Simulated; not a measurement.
# I2N2Sr4, r2SCANh: a self-consistent calculation at fixed positions

Program: an electronic-structure code (development build), plane waves with its own PAW datasets. The cell is a known structure type with other elements put in, at an estimated volume. It was generated, and needn't be a real material.

## Input

Lengths are in Å, energies in eV and positions fractional. Keys for the starting density, mixing and convergence are left out.

```yaml
crystal:
  lattice:
    - [1.96668, 3.406386, 0.0]
    - [-1.96668, 3.406386, 0.0]
    - [0.0, 0.0, 22.503633]
  atoms:
    - { symbol: I, position: [0.3333, 0.3334, 0.75] }
    - { symbol: I, position: [0.6666, 0.6667, 0.25] }
    - { symbol: "N", position: [0.0, 0.0, 0.0] }
    - { symbol: "N", position: [0.0, 0.0, 0.5] }
    - { symbol: Sr, position: [0.3333, 0.3334, 0.0826] }
    - { symbol: Sr, position: [0.6666, 0.6667, 0.5826] }
    - { symbol: Sr, position: [0.3333, 0.3334, 0.4174] }
    - { symbol: Sr, position: [0.6667, 0.6667, 0.9174] }
kpoints:
  mp_grid: { grid: [3, 3, 1], shift: [0, 0, 0] }
magnetization:
  spin_polarized: false
scf:
  occupations: { method: cold, width: 0.0313 }
hamiltonian:
  pseudopotentials: { kind: paw }
  xc: r2scanh
basis:
  ecutwfc: 500
```

## Result

The hybrid ran on the mesh above. Its free energy and density were then corrected to a 5×5×1 mesh, by adding the change that an r2SCAN run showed between the two meshes.

- Free energy: -30047.6226 eV per cell, -3755.9528 eV per atom (its zero depends on the PAW datasets)
- Valence electrons: 84
- k-points at the start of the run: 5
- Spin: not polarised

Electrons near each atom are the smooth valence density's integral over a sphere (radii in Å: I 1.40, N 1.02, Sr 1.40). The spheres may overlap, only waves up to 11 Å⁻¹ are summed, and the values aren't ionic charges.

| Atom | Electrons |
|---|---|
| I 1 | 15.04 |
| I 2 | 15.04 |
| N 3 | 4.47 |
| N 4 | 4.47 |
| Sr 5 | 7.95 |
| Sr 6 | 7.95 |
| Sr 7 | 7.95 |
| Sr 8 | 7.95 |

Long-wave Fourier components of the smooth valence density, as the integral over the cell of the density times exp(-iG·r), in electrons:

| h k l | d, Å | Re | Im |
|---|---|---|---|
| 0 0 2 | 11.252 | -3.98 | 0.00 |
| 0 0 4 | 5.626 | 25.1 | 0.00 |
| 0 0 6 | 3.751 | -38.6 | 0.00 |
| 0 1 0 | 3.406 | -13.9 | 0.01 |
| 1 0 0 | 3.406 | -14.0 | -0.01 |
| 1 1 0 | 3.406 | -13.9 | 0.00 |
| 0 1 1 | 3.368 | 10.2 | 0.00 |
| 0 1 -1 | 3.368 | -10.2 | 0.00 |
| 1 0 1 | 3.368 | 10.2 | 0.01 |
| 1 0 -1 | 3.368 | -10.2 | 0.00 |
| 1 1 1 | 3.368 | -10.2 | 0.00 |
| 1 1 -1 | 3.368 | 10.2 | 0.00 |
| 0 1 2 | 3.260 | 13.2 | 0.00 |
| 0 1 -2 | 3.260 | 13.2 | 0.00 |

This state isn't known to be the ground state.
